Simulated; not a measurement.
# Zr2Bi4, a composed functional: a self-consistent calculation at fixed positions

Program: an electronic-structure code (development build), plane waves with its own PAW datasets. The cell is a known structure type with other elements put in, then strained and with its atoms displaced. It was generated, and needn't be a real material.

## Input

Lengths are in Å, energies in eV and positions fractional. Keys for the starting density, mixing and convergence are left out.

```yaml
crystal:
  lattice:
    - [0.130775, 4.432716, 4.541914]
    - [4.451673, 0.083299, 4.58939]
    - [4.488676, 4.517196, 0.046296]
  atoms:
    - { symbol: Zr, position: [0.015308, 0.001308, 0.994102] }
    - { symbol: Zr, position: [0.244712, 0.259117, 0.256001] }
    - { symbol: Bi, position: [0.623675, 0.629938, 0.631385] }
    - { symbol: Bi, position: [0.130925, 0.612391, 0.635182] }
    - { symbol: Bi, position: [0.626184, 0.618609, 0.125394] }
    - { symbol: Bi, position: [0.631612, 0.116636, 0.638678] }
kpoints:
  mp_grid: { grid: [2, 2, 2], shift: [0, 0, 0] }
magnetization:
  spin_polarized: false
scf:
  occupations: { method: fermi_dirac }
hamiltonian:
  pseudopotentials: { kind: paw }
  xc:
    exchange: pbe
    correlation: pbe
    exx: { coeff: 0.308, omega: 0.235 }
basis:
  ecutwfc: 420
```

## Result

The hybrid ran on the mesh above. Its free energy and density were then corrected to a 4×4×4 mesh, by adding the change that a PBE run showed between the two meshes.

- Free energy: -57974.8047 eV per cell, -9662.4675 eV per atom (its zero depends on the PAW datasets)
- Valence electrons: 84
- k-points at the start of the run: 8
- Spin: not polarised

Electrons near each atom are the smooth valence density's integral over a sphere (radii in Å: Zr 1.40, Bi 1.40). The spheres may overlap, only waves up to 11 Å⁻¹ are summed, and the values aren't ionic charges.

| Atom | Electrons |
|---|---|
| Zr 1 | 9.61 |
| Zr 2 | 9.61 |
| Bi 3 | 12.85 |
| Bi 4 | 12.88 |
| Bi 5 | 12.86 |
| Bi 6 | 12.87 |

Long-wave Fourier components of the smooth valence density, as its integral over the cell times exp(-iG·r), in electrons:

| h k l | d, Å | Re | Im |
|---|---|---|---|
| 1 1 1 | 5.250 | -7.08 | -8.19 |
| 0 0 1 | 5.179 | -6.31 | 9.43 |
| 0 1 0 | 5.117 | -8.34 | 7.16 |
| 1 0 0 | 5.046 | -7.23 | 6.69 |
| 1 1 0 | 4.542 | -0.51 | -0.68 |
| 1 0 1 | 4.431 | -0.53 | -0.41 |
| 0 1 1 | 4.402 | -0.61 | 1.05 |
| 1 2 1 | 3.195 | 12.2 | 0.83 |
| 1 1 2 | 3.184 | 12.1 | -2.22 |
| 0 1 -1 | 3.173 | 12.1 | -0.67 |
| 2 1 1 | 3.170 | 12.1 | -1.01 |
| 1 0 -1 | 3.128 | 11.9 | 0.20 |
| 1 -1 0 | 3.065 | 11.7 | 1.65 |
| 2 2 1 | 2.750 | 13.7 | -17.0 |

This state isn't known to be the ground state.
